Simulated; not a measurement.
# Hg4Br4S4Cu4, PBE: a self-consistent calculation at fixed positions

Program: an electronic-structure code (development build), plane waves with its own PAW datasets. The cell matches entry 1535021 of the Crystallography Open Database, at 0.987 times its volume per atom.

## Input

Lengths are in Å, energies in eV and positions fractional. Keys for the starting density, mixing and convergence are left out.

```yaml
crystal:
  lattice:
    - [9.967142, 0.0, 0.0]
    - [0.0, 9.14541, 0.0]
    - [0.0, 0.0, 4.120712]
  atoms:
    - { symbol: Hg, position: [0.25, 0.22347, 0.5] }
    - { symbol: Hg, position: [0.75, 0.77653, 0.5] }
    - { symbol: Br, position: [0.25, 0.9779, 0.0] }
    - { symbol: Br, position: [0.75, 0.0221, 0.0] }
    - { symbol: Hg, position: [0.5, 0.5, 0.5] }
    - { symbol: Hg, position: [0.0, 0.5, 0.5] }
    - { symbol: S, position: [0.4852, 0.2428, 0.5] }
    - { symbol: S, position: [0.5148, 0.7572, 0.5] }
    - { symbol: S, position: [0.9852, 0.7572, 0.5] }
    - { symbol: S, position: [0.0148, 0.2428, 0.5] }
    - { symbol: Br, position: [0.25, 0.5371, 0.0] }
    - { symbol: Br, position: [0.75, 0.4629, 0.0] }
    - { symbol: Cu, position: [0.5758, 0.2064, 0.0] }
    - { symbol: Cu, position: [0.4242, 0.7936, 0.0] }
    - { symbol: Cu, position: [0.0758, 0.7936, 0.0] }
    - { symbol: Cu, position: [0.9242, 0.2064, 0.0] }
kpoints:
  mp_grid: { grid: [2, 2, 5], shift: [0.5, 0.0, 0.0] }
magnetization:
  spin_polarized: false
scf:
  occupations: { method: fermi_dirac }
  lower_state_search: "off"
hamiltonian:
  pseudopotentials: { kind: paw }
  xc: pbe
basis:
  ecutwfc: 420
```

## Result

- Free energy: -96499.7109 eV per cell, -6031.2319 eV per atom (its zero depends on the PAW datasets)
- Energy extrapolated to zero smearing: -96499.7103 eV per cell
- Valence electrons: 208
- k-points at the start of the run: 6
- Spin: not polarised

Electrons near each atom are the smooth valence density's integral over a sphere (radii in Å: Hg 1.40, Br 1.40, S 1.32, Cu 1.40). The spheres may overlap, only waves up to 11 Å⁻¹ are summed, and the values aren't ionic charges.

| Atom | Electrons |
|---|---|
| Hg 1 | 18.67 |
| Hg 2 | 18.67 |
| Br 3 | 6.15 |
| Br 4 | 6.15 |
| Hg 5 | 18.66 |
| Hg 6 | 18.66 |
| S 7 | 5.53 |
| S 8 | 5.53 |
| S 9 | 5.53 |
| S 10 | 5.53 |
| Br 11 | 6.03 |
| Br 12 | 6.03 |
| Cu 13 | 18.54 |
| Cu 14 | 18.54 |
| Cu 15 | 18.54 |
| Cu 16 | 18.54 |

Long-wave Fourier components of the smooth valence density, as the integral over the cell of the density times exp(-iG·r), in electrons:

| h k l | d, Å | Re | Im |
|---|---|---|---|
| 0 1 0 | 9.145 | -10.4 | 0.00 |
| 1 1 0 | 6.739 | -1.35 | 0.00 |
| 1 -1 0 | 6.739 | 1.35 | 0.00 |
| 2 0 0 | 4.984 | 36.4 | 0.00 |
| 0 2 0 | 4.573 | -54.1 | 0.00 |
| 2 1 0 | 4.376 | -25.5 | 0.00 |
| 2 -1 0 | 4.376 | -25.5 | 0.00 |
| 1 2 0 | 4.156 | 3.92 | 0.00 |
| 1 -2 0 | 4.156 | -3.92 | 0.00 |
| 0 0 1 | 4.121 | 6.26 | 0.00 |
| 0 1 1 | 3.757 | 40.9 | 0.00 |
| 0 1 -1 | 3.757 | 40.9 | 0.00 |
| 1 1 1 | 3.515 | 58.8 | 0.00 |
| 1 1 -1 | 3.515 | 58.8 | 0.00 |

This state isn't known to be the ground state.
